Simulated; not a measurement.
# Au6Ge2Sr2, a composed functional: a self-consistent calculation at fixed positions

Program: an electronic-structure code (development build), plane waves with its own PAW datasets. The cell is strained, with displaced atoms. It was generated, and needn't be a real material.

## Input

Lengths are in Å, energies in eV and positions fractional. Keys for the starting density, mixing and convergence are left out.

```yaml
crystal:
  lattice:
    - [6.188964, 0.096424, 0.014021]
    - [0.096424, 6.172247, -0.030757]
    - [0.012278, -0.026935, 5.45049]
  atoms:
    - { symbol: Au, position: [0.984258, 0.492637, 0.49127] }
    - { symbol: Au, position: [0.007684, 0.015265, 0.455337] }
    - { symbol: Au, position: [0.512624, 0.003281, 0.521918] }
    - { symbol: Au, position: [0.482622, 0.500672, 0.516736] }
    - { symbol: Au, position: [0.218981, 0.249384, 0.789791] }
    - { symbol: Au, position: [0.756012, 0.758205, 0.204196] }
    - { symbol: Ge, position: [0.262684, 0.23738, 0.263238] }
    - { symbol: Ge, position: [0.769609, 0.76129, 0.730492] }
    - { symbol: Sr, position: [0.242192, 0.769311, 0.992702] }
    - { symbol: Sr, position: [0.767467, 0.258071, 0.983536] }
kpoints:
  mp_grid: { grid: [3, 3, 4], shift: [0.0, 0.0, 0.0] }
magnetization:
  spin_polarized: false
scf:
  occupations: { method: fermi_dirac, width: 0.0294 }
  lower_state_search: "off"
hamiltonian:
  pseudopotentials: { kind: paw }
  xc: { exchange: r2scan, correlation: pbe }
basis:
  ecutwfc: 500
```

## Result

- Free energy: -94688.5556 eV per cell, -9468.8556 eV per atom (its zero depends on the PAW datasets)
- Energy extrapolated to zero smearing: -94688.5488 eV per cell
- Valence electrons: 162
- k-points at the start of the run: 19
- Spin: not polarised

Electrons near each atom are the smooth valence density's integral over a sphere (radii in Å: Au 1.40, Ge 1.40, Sr 1.40). The spheres may overlap, only waves up to 11 Å⁻¹ are summed, and the values aren't ionic charges.

| Atom | Electrons |
|---|---|
| Au 1 | 18.07 |
| Au 2 | 18.08 |
| Au 3 | 18.04 |
| Au 4 | 17.93 |
| Au 5 | 18.09 |
| Au 6 | 18.05 |
| Ge 7 | 13.33 |
| Ge 8 | 13.27 |
| Sr 9 | 8.03 |
| Sr 10 | 8.01 |

Long-wave Fourier components of the smooth valence density, as its integral over the cell times exp(-iG·r), in electrons:

| h k l | d, Å | Re | Im |
|---|---|---|---|
| 1 0 0 | 6.187 | 5.76 | 0.57 |
| 0 1 0 | 6.170 | 3.32 | -2.72 |
| 0 0 1 | 5.450 | -43.1 | -0.21 |
| 1 1 0 | 4.439 | -39.5 | -2.22 |
| 1 -1 0 | 4.302 | 39.3 | 2.38 |
| 0 1 -1 | 4.105 | -4.47 | 5.83 |
| 1 0 1 | 4.099 | 7.14 | -4.00 |
| 1 0 -1 | 4.080 | -2.87 | 3.56 |
| 0 1 1 | 4.064 | 6.79 | -1.21 |
| 1 1 -1 | 3.448 | 5.23 | 1.47 |
| 1 1 1 | 3.435 | 6.82 | -2.99 |
| 1 -1 1 | 3.394 | -8.44 | -5.96 |
| 1 -1 -1 | 3.360 | -1.50 | 2.28 |
| 2 0 0 | 3.093 | -4.24 | 2.77 |

This state isn't known to be the ground state.
